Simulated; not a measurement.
# LaCo2B2, revPBE +U with spin-orbit coupling: a self-consistent calculation at fixed positions

Program: an electronic-structure code (development build), plane waves with its own PAW datasets. The cell is strained, with displaced atoms. It was generated, and needn't be a real material.

## Input

Lengths are in Å, energies in eV and positions fractional. Keys for the starting density, mixing and convergence are left out.

```yaml
crystal:
  lattice:
    - [0.006341, 3.666887, 0.025415]
    - [3.701904, 0.006341, -0.018927]
    - [1.880858, 1.800714, -5.091957]
  atoms:
    - { symbol: La, position: [0.979902, 0.990105, 0.001051] }
    - { symbol: Co, position: [0.753079, 0.268075, 0.477416], spin: 3, spin_axis: [0.32887, 0.31486, -0.89034] }
    - { symbol: Co, position: [0.273322, 0.77124, 0.480864], spin: 3, spin_axis: [0.32887, 0.31486, -0.89034] }
    - { symbol: B, position: [0.382194, 0.367513, 0.243567] }
    - { symbol: B, position: [0.623478, 0.611438, 0.771753] }
kpoints:
  mp_grid: { grid: [5, 5, 4], shift: [0.0, 0.0, 0.0] }
magnetization:
  noncollinear: true
  spin_orbit: true
scf:
  occupations: { method: fermi_dirac }
hamiltonian:
  pseudopotentials: { kind: paw_fr }
  xc: revpbe
  hubbard:
    projectors: all-electron-ortho-atomic
    sites: [{ species: Co, l: d, u_eff: 6.86 }]
basis:
  ecutwfc: 420
```

## Result

- Free energy: -16828.3717 eV per cell, -3365.6743 eV per atom (its zero depends on the PAW datasets)
- Energy extrapolated to zero smearing: -16828.3159 eV per cell
- Valence electrons: 51
- k-points at the start of the run: 100
- Spin: spinor wavefunctions
- Total spin moment of the cell: about (2.0, 0.7, -2.3) μB

Electrons near each atom are the smooth valence density's integral over a sphere (radii in Å: La 1.40, Co 1.39, B 1.15). The spheres may overlap, only waves up to 11 Å⁻¹ are summed, and the values aren't ionic charges. The spin moments are the program's own, under a smooth weight round each atom that overlaps its neighbours', so an atom can show some of a neighbour's spin and they needn't add up to the total.

| Atom | Electrons | Spin moment (x, y, z), μB |
|---|---|---|
| La 1 | 8.38 | -0.04, -0.01, 0.04 |
| Co 2 | 16.76 | 1.17, 0.37, -1.30 |
| Co 3 | 16.76 | 1.10, 0.36, -1.31 |
| B 4 | 2.69 | -0.06, -0.02, 0.06 |
| B 5 | 2.54 | -0.10, -0.03, 0.12 |

Eigenvalues of the Hubbard occupation matrices (spin and orbital together):

- Co 2 3d: 0.05 0.07 0.87 0.92 0.94 0.94 0.95 0.96 0.97 0.97
- Co 3 3d: 0.05 0.06 0.91 0.92 0.93 0.94 0.95 0.96 0.96 0.97

Long-wave Fourier components of the smooth valence density, as its integral over the cell times exp(-iG·r), in electrons:

| h k l | d, Å | Re | Im |
|---|---|---|---|
| 0 0 1 | 5.095 | -22.1 | -4.04 |
| 0 1 1 | 3.491 | 2.00 | 0.23 |
| 0 1 0 | 3.468 | 2.83 | 0.13 |
| 1 0 0 | 3.466 | 0.83 | 0.83 |
| 1 0 1 | 3.435 | 4.45 | 0.90 |
| 1 1 1 | 2.610 | -18.1 | 2.27 |
| 1 -1 0 | 2.600 | -18.2 | -0.93 |
| 0 0 2 | 2.547 | 23.0 | 6.13 |
| 0 1 2 | 2.516 | 4.65 | 0.23 |
| 1 0 -1 | 2.509 | 5.17 | 0.12 |
| 0 1 -1 | 2.490 | 3.93 | 0.32 |
| 1 0 2 | 2.474 | 1.90 | -0.14 |
| 1 -1 -1 | 2.333 | 24.0 | -1.80 |
| 1 1 0 | 2.325 | 23.4 | -3.96 |

This state isn't known to be the ground state.
